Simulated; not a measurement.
# Cd2Sr2NiF6Pt, a composed functional: a self-consistent calculation at fixed positions

Program: an electronic-structure code (development build), plane waves with its own PAW datasets. The cell is a stack of two films. It was generated, and needn't be a real material.

## Input

Lengths are in Å, energies in eV and positions fractional. Keys for the starting density, mixing and convergence are left out.

```yaml
crystal:
  lattice:
    - [4.757168, -0.03389, 0.032378]
    - [-0.032299, 4.469201, 0.033259]
    - [0.07971, 0.085908, 11.945099]
  atoms:
    - { symbol: Cd, position: [0.741767, 0.83614, 0.208447] }
    - { symbol: Cd, position: [0.744765, 0.830206, 0.485066] }
    - { symbol: Sr, position: [0.246552, 0.328113, 0.07065] }
    - { symbol: Sr, position: [0.223159, 0.328362, 0.341029] }
    - { symbol: Ni, position: [0.167534, 0.769045, 0.718312] }
    - { symbol: F, position: [0.367991, 0.431581, 0.667592] }
    - { symbol: F, position: [0.621881, 0.391195, 0.896835] }
    - { symbol: F, position: [0.487265, 0.94195, 0.762862] }
    - { symbol: F, position: [0.971749, 0.062104, 0.762524] }
    - { symbol: F, position: [0.146109, 0.626688, 0.913001] }
    - { symbol: F, position: [0.87723, 0.559456, 0.66831] }
    - { symbol: Pt, position: [0.676596, 0.251346, 0.714198] }
kpoints:
  mp_grid: { grid: [4, 4, 2], shift: [0.0, 0.0, 0.5] }
magnetization:
  spin_polarized: false
scf:
  occupations: { method: fermi_dirac, width: 0.0516 }
  lower_state_search: "off"
hamiltonian:
  pseudopotentials: { kind: paw }
  xc: { exchange: { slater: 0.38, pbe: 0.62 }, correlation: pbe }
basis:
  ecutwfc: 420
```

## Result

- Free energy: -46316.9909 eV per cell, -3859.7492 eV per atom (its zero depends on the PAW datasets)
- Energy extrapolated to zero smearing: -46316.9773 eV per cell
- Valence electrons: 138
- k-points at the start of the run: 16
- Spin: not polarised

Electrons near each atom are the smooth valence density's integral over a sphere (radii in Å: Cd 1.40, Sr 1.40, Ni 1.38, F 0.96, Pt 1.40). The spheres may overlap, only waves up to 11 Å⁻¹ are summed, and the values aren't ionic charges.

| Atom | Electrons |
|---|---|
| Cd 1 | 18.67 |
| Cd 2 | 18.59 |
| Sr 3 | 7.98 |
| Sr 4 | 7.96 |
| Ni 5 | 19.00 |
| F 6 | 6.86 |
| F 7 | 6.61 |
| F 8 | 6.94 |
| F 9 | 6.96 |
| F 10 | 6.62 |
| F 11 | 6.96 |
| Pt 12 | 19.05 |

Long-wave Fourier components of the smooth valence density, as its integral over the cell times exp(-iG·r), in electrons:

| h k l | d, Å | Re | Im |
|---|---|---|---|
| 0 0 1 | 11.943 | -12.4 | 35.3 |
| 0 0 2 | 5.972 | -40.3 | -14.2 |
| 1 0 0 | 4.756 | 0.75 | 18.8 |
| 0 1 0 | 4.468 | 2.65 | 18.5 |
| 1 0 1 | 4.440 | 9.04 | -14.5 |
| 1 0 -1 | 4.398 | -10.6 | -16.0 |
| 0 1 1 | 4.206 | -1.90 | -18.5 |
| 0 1 -1 | 4.165 | -14.7 | -4.52 |
| 0 0 3 | 3.981 | 4.43 | -22.0 |
| 1 0 2 | 3.745 | 3.86 | 0.16 |
| 1 0 -2 | 3.696 | -6.53 | 1.15 |
| 0 1 2 | 3.603 | -5.95 | -1.16 |
| 0 1 -2 | 3.553 | -14.2 | 0.52 |
| 1 -1 0 | 3.281 | 7.89 | 3.85 |

This state isn't known to be the ground state.
